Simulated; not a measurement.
# CaPb3, a composed functional: a self-consistent calculation at fixed positions

Program: an electronic-structure code (development build), plane waves with its own PAW datasets. The cell is a known structure type with other elements put in, at an estimated volume. It was generated, and needn't be a real material.

## Input

Lengths are in Å, energies in eV and positions fractional. Keys for the starting density, mixing and convergence are left out.

```yaml
crystal:
  lattice:
    - [4.810948, 0.0, 0.0]
    - [0.0, 4.810948, 0.0]
    - [0.0, 0.0, 4.810948]
  atoms:
    - { symbol: Ca, position: [0.0, 0.0, 0.0] }
    - { symbol: Pb, position: [0.0, 0.5, 0.5] }
    - { symbol: Pb, position: [0.5, 0.0, 0.5] }
    - { symbol: Pb, position: [0.5, 0.5, 0.0] }
kpoints:
  mp_grid: { grid: [4, 4, 4], shift: [0.5, 0.5, 0.5] }
magnetization:
  spin_polarized: false
scf:
  occupations: { method: gaussian, width: 0.2646 }
  lower_state_search: "off"
hamiltonian:
  pseudopotentials: { kind: paw }
  xc:
    exchange: { pbe: { weight: 1.0, kappa: 1.19, mu: 0.1978 } }
    correlation: pbesol
basis:
  ecutwfc: 420
```

## Result

- Free energy: -37500.0669 eV per cell, -9375.0167 eV per atom (its zero depends on the PAW datasets)
- Energy extrapolated to zero smearing: -37500.0333 eV per cell
- Valence electrons: 52
- k-points at the start of the run: 4
- Spin: not polarised

Electrons near each atom are the smooth valence density's integral over a sphere (radii in Å: Ca 1.40, Pb 1.40). The spheres may overlap, only waves up to 11 Å⁻¹ are summed, and the values aren't ionic charges.

| Atom | Electrons |
|---|---|
| Ca 1 | 8.45 |
| Pb 2 | 12.07 |
| Pb 3 | 12.07 |
| Pb 4 | 12.07 |

Long-wave Fourier components of the smooth valence density, as its integral over the cell times exp(-iG·r), in electrons:

| h k l | d, Å | Re | Im |
|---|---|---|---|
| 0 0 1 | 4.811 | -3.11 | 0.00 |
| 0 1 0 | 4.811 | -3.11 | 0.00 |
| 1 0 0 | 4.811 | -3.11 | 0.00 |
| 0 1 1 | 3.402 | -2.34 | 0.00 |
| 0 1 -1 | 3.402 | -2.34 | 0.00 |
| 1 0 1 | 3.402 | -2.34 | 0.00 |
| 1 0 -1 | 3.402 | -2.34 | 0.00 |
| 1 1 0 | 3.402 | -2.34 | 0.00 |
| 1 -1 0 | 3.402 | -2.34 | 0.00 |
| 1 1 1 | 2.778 | 25.8 | 0.00 |
| 1 1 -1 | 2.778 | 25.8 | 0.00 |
| 1 -1 1 | 2.778 | 25.8 | 0.00 |
| 1 -1 -1 | 2.778 | 25.8 | 0.00 |
| 0 0 2 | 2.405 | 21.6 | 0.00 |

This state isn't known to be the ground state.
